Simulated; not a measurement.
# O8W2Co2, PBE: a self-consistent calculation at fixed positions

Program: an electronic-structure code (development build), plane waves with its own PAW datasets. The cell is a slab in vacuum. It was generated, and needn't be a real material.

## Input

Lengths are in Å, energies in eV and positions fractional. Keys for the starting density, mixing and convergence are left out.

```yaml
crystal:
  lattice:
    - [4.704577, 0.0, 0.0]
    - [0.021999, -5.10448, 0.0]
    - [0.0, 0.0, 21.40156066]
  atoms:
    - { symbol: O, position: [0.266154, 0.40497, 0.6028327], spin: 0.0 }
    - { symbol: O, position: [0.754308, 0.118815, 0.60185569], spin: 0.0 }
    - { symbol: O, position: [0.744432, 0.606456, 0.39799313], spin: 0.0 }
    - { symbol: O, position: [0.257739, 0.899678, 0.3971673], spin: 0.0 }
    - { symbol: W, position: [0.007843, 0.257224, 0.54842698], spin: 1.0 }
    - { symbol: W, position: [0.004325, 0.755888, 0.45108451], spin: -1.0 }
    - { symbol: O, position: [0.227899, 0.936006, 0.52876064], spin: 0.0 }
    - { symbol: O, position: [0.79168, 0.572461, 0.5281112], spin: 0.0 }
    - { symbol: O, position: [0.788517, 0.077489, 0.47271789], spin: 0.0 }
    - { symbol: O, position: [0.220977, 0.434555, 0.47054033], spin: 0.0 }
    - { symbol: Co, position: [0.499053, 0.249012, 0.40870943], spin: 3.0 }
    - { symbol: Co, position: [0.506678, 0.75421, 0.58943326], spin: -3.0 }
kpoints:
  mp_grid: { grid: [4, 4, 1], shift: [0.0, 0.5, 0.0] }
magnetization:
  spin_polarized: true
scf:
  occupations: { method: fermi_dirac }
hamiltonian:
  pseudopotentials: { kind: paw }
  xc: pbe
efield:
  axis: 3
  dipole_correction: true
  amplitude: 0.206
basis:
  ecutwfc: 420
```

## Result

- Free energy: -35559.3478 eV per cell, -2963.2790 eV per atom (its zero depends on the PAW datasets)
- Energy extrapolated to zero smearing: -35559.3155 eV per cell
- Valence electrons: 110
- k-points at the start of the run: 8
- Spin: collinear
- Total spin moment of the cell: about 0.0 μB

Electrons near each atom are the smooth valence density's integral over a sphere (radii in Å: O 0.95, W 1.40, Co 1.39). The spheres may overlap, only waves up to 11 Å⁻¹ are summed, and the values aren't ionic charges. The spin moments are the program's own, from other spheres that don't overlap.

| Atom | Electrons | Spin moment, μB |
|---|---|---|
| O 1 | 5.66 | -0.06 |
| O 2 | 5.68 | -0.04 |
| O 3 | 5.66 | 0.05 |
| O 4 | 5.68 | 0.05 |
| W 5 | 13.30 | -0.01 |
| W 6 | 13.22 | 0.01 |
| O 7 | 5.72 | -0.06 |
| O 8 | 5.74 | -0.05 |
| O 9 | 5.72 | 0.05 |
| O 10 | 5.73 | 0.06 |
| Co 11 | 15.96 | 2.43 |
| Co 12 | 15.96 | -2.45 |

Long-wave Fourier components of the smooth valence density, as its integral over the cell times exp(-iG·r), in electrons:

| h k l | d, Å | Re | Im |
|---|---|---|---|
| 0 0 1 | 21.402 | -97.3 | -0.24 |
| 0 0 2 | 10.701 | 63.9 | 0.27 |
| 0 0 3 | 7.134 | -22.2 | 0.00 |
| 0 0 4 | 5.350 | -13.8 | -0.45 |
| 0 1 0 | 5.104 | -0.07 | -0.39 |
| 0 1 1 | 4.965 | -2.93 | -0.12 |
| 0 1 -1 | 4.965 | 3.03 | 0.66 |
| 1 0 0 | 4.705 | -5.24 | -0.44 |
| 0 1 2 | 4.607 | 5.10 | 0.60 |
| 0 1 -2 | 4.607 | -5.09 | -0.56 |
| 1 0 1 | 4.595 | 1.35 | 0.55 |
| 1 0 -1 | 4.595 | 2.03 | 0.28 |
| 1 0 2 | 4.307 | 8.02 | -0.49 |
| 1 0 -2 | 4.307 | 6.89 | -0.26 |

This state isn't known to be the ground state.
